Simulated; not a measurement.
# F6CdMn, r2SCAN +U with spin-orbit coupling: a self-consistent calculation at fixed positions

Program: an electronic-structure code (development build), plane waves with its own PAW datasets. The cell is a known structure type with other elements put in, at an estimated volume. It was generated, and needn't be a real material.

## Input

Lengths are in Å, energies in eV and positions fractional. Keys for the starting density, mixing and convergence are left out.

```yaml
crystal:
  lattice:
    - [5.227958, 0.0, 0.0]
    - [-2.613979, 4.527548, 0.0]
    - [0.0, -3.018362, 4.695748]
  atoms:
    - { symbol: F, position: [0.421, 0.23, 0.249] }
    - { symbol: F, position: [0.019, 0.44, 0.249] }
    - { symbol: F, position: [0.809, 0.828, 0.249] }
    - { symbol: F, position: [0.579, 0.77, 0.751] }
    - { symbol: F, position: [0.981, 0.56, 0.751] }
    - { symbol: F, position: [0.191, 0.172, 0.751] }
    - { symbol: Cd, position: [0.5, 0.0, 0.5] }
    - { symbol: Mn, position: [0.0, 0.0, 0.0], spin: 4.5, spin_axis: [0.0, -0.54072, 0.84121] }
kpoints:
  mp_grid: { grid: [4, 5, 4], shift: [0.5, 0.0, 0.5] }
magnetization:
  noncollinear: true
  spin_orbit: true
scf:
  occupations: { method: fermi_dirac, width: 0.0247 }
hamiltonian:
  pseudopotentials: { kind: paw_fr }
  xc: r2scan
  hubbard:
    projectors: all-electron-ortho-atomic
    sites: [{ species: Mn, l: d, u_eff: 2.23 }]
basis:
  ecutwfc: 500
```

## Result

- Free energy: -17021.1799 eV per cell, -2127.6475 eV per atom (its zero depends on the PAW datasets)
- Energy extrapolated to zero smearing: -17021.1799 eV per cell
- Valence electrons: 77
- k-points at the start of the run: 40
- Spin: spinor wavefunctions
- Total spin moment of the cell: about (0.0, -1.6, 2.5) μB

Electrons near each atom are the smooth valence density's integral over a sphere (radii in Å: F 0.96, Cd 1.40, Mn 1.40). The spheres may overlap, only waves up to 11 Å⁻¹ are summed, and the values aren't ionic charges. The spin moments are the program's own, under a smooth weight round each atom that overlaps its neighbours', so an atom can show some of a neighbour's spin and they needn't add up to the total.

| Atom | Electrons | Spin moment (x, y, z), μB |
|---|---|---|
| F 1 | 6.64 | 0.00, -0.02, 0.04 |
| F 2 | 6.64 | 0.00, -0.02, 0.04 |
| F 3 | 6.64 | 0.00, -0.02, 0.04 |
| F 4 | 6.64 | 0.00, -0.02, 0.04 |
| F 5 | 6.64 | 0.00, -0.02, 0.04 |
| F 6 | 6.64 | 0.00, -0.02, 0.04 |
| Cd 7 | 18.29 | 0.00, 0.00, 0.00 |
| Mn 8 | 14.37 | 0.00, -1.72, 2.68 |

Eigenvalues of the Hubbard occupation matrices (spin and orbital together):

- Mn 8 3d: 0.07 0.08 0.08 0.22 0.22 0.55 0.55 0.99 0.99 0.99

Long-wave Fourier components of the smooth valence density, as its integral over the cell times exp(-iG·r), in electrons:

| h k l | d, Å | Re | Im |
|---|---|---|---|
| 0 0 1 | 4.696 | -4.00 | 0.00 |
| 0 1 -1 | 4.310 | 1.84 | 0.00 |
| 1 0 0 | 4.310 | 1.84 | 0.00 |
| 1 -1 0 | 4.310 | 1.84 | 0.00 |
| 0 1 0 | 3.809 | 22.3 | 0.00 |
| 1 0 -1 | 3.809 | 22.3 | 0.00 |
| 1 -1 1 | 3.809 | 22.3 | 0.00 |
| 1 0 1 | 2.780 | 25.8 | 0.00 |
| 1 -1 -1 | 2.780 | 25.8 | 0.00 |
| 0 1 -2 | 2.780 | 25.8 | 0.00 |
| 1 1 -1 | 2.614 | 8.03 | 0.00 |
| 1 -2 1 | 2.614 | 8.03 | 0.00 |
| 2 -1 0 | 2.614 | 8.03 | 0.00 |
| 0 1 1 | 2.392 | -7.30 | 0.00 |

This state isn't known to be the ground state.
